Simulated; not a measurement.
# Se2SrHo, PBE: a self-consistent calculation at fixed positions

Program: an electronic-structure code (development build), plane waves with its own PAW datasets. The cell is a known structure type with other elements put in, then strained and with its atoms displaced. It was generated, and needn't be a real material.

## Input

Lengths are in Å, energies in eV and positions fractional. Keys for the starting density, mixing and convergence are left out.

```yaml
crystal:
  lattice:
    - [2.06413, 3.603863, 0.001619]
    - [-2.068716, 3.606511, 0.004597]
    - [-0.003958, -2.396848, 7.688877]
  atoms:
    - { symbol: Se, position: [0.278017, 0.292862, 0.722361] }
    - { symbol: Se, position: [0.779795, 0.815381, 0.313271] }
    - { symbol: Sr, position: [0.476519, 0.435644, 0.485337] }
    - { symbol: Ho, position: [0.967876, 0.925493, 0.967768] }
kpoints:
  mp_grid: { grid: [5, 5, 3], shift: [0.5, 0.0, 0.0] }
magnetization:
  spin_polarized: false
scf:
  occupations: { method: fermi_dirac }
  lower_state_search: "off"
hamiltonian:
  pseudopotentials: { kind: paw }
  xc: pbe
basis:
  ecutwfc: 420
```

## Result

- Free energy: -25804.3100 eV per cell, -6451.0775 eV per atom (its zero depends on the PAW datasets)
- Energy extrapolated to zero smearing: -25803.9511 eV per cell
- Valence electrons: 63
- k-points at the start of the run: 38
- Spin: not polarised

Electrons near each atom are the smooth valence density's integral over a sphere (radii in Å: Se 1.40, Sr 1.40, Ho 1.40). The spheres may overlap, only waves up to 11 Å⁻¹ are summed, and the values aren't ionic charges.

| Atom | Electrons |
|---|---|
| Se 1 | 15.18 |
| Se 2 | 15.23 |
| Sr 3 | 8.42 |
| Ho 4 | 18.88 |

Long-wave Fourier components of the smooth valence density, as its integral over the cell times exp(-iG·r), in electrons:

| h k l | d, Å | Re | Im |
|---|---|---|---|
| 0 0 1 | 7.691 | 1.79 | 3.99 |
| 0 0 2 | 3.845 | -0.51 | 12.1 |
| 1 1 -1 | 3.561 | 13.1 | 2.29 |
| 0 1 0 | 3.546 | 9.90 | 4.05 |
| 1 0 0 | 3.541 | 9.35 | 2.19 |
| 1 1 0 | 3.443 | -4.32 | 24.0 |
| 0 1 -1 | 3.424 | -3.21 | 10.8 |
| 1 0 -1 | 3.423 | -2.62 | 1.88 |
| 1 1 -2 | 3.055 | 36.5 | -0.40 |
| 0 1 1 | 3.049 | 33.6 | 1.69 |
| 1 0 1 | 3.043 | 37.6 | 0.38 |
| 1 1 1 | 2.843 | 10.9 | 3.08 |
| 1 0 -2 | 2.831 | 19.7 | -2.01 |
| 0 1 -2 | 2.829 | 18.9 | -1.28 |

This state isn't known to be the ground state.
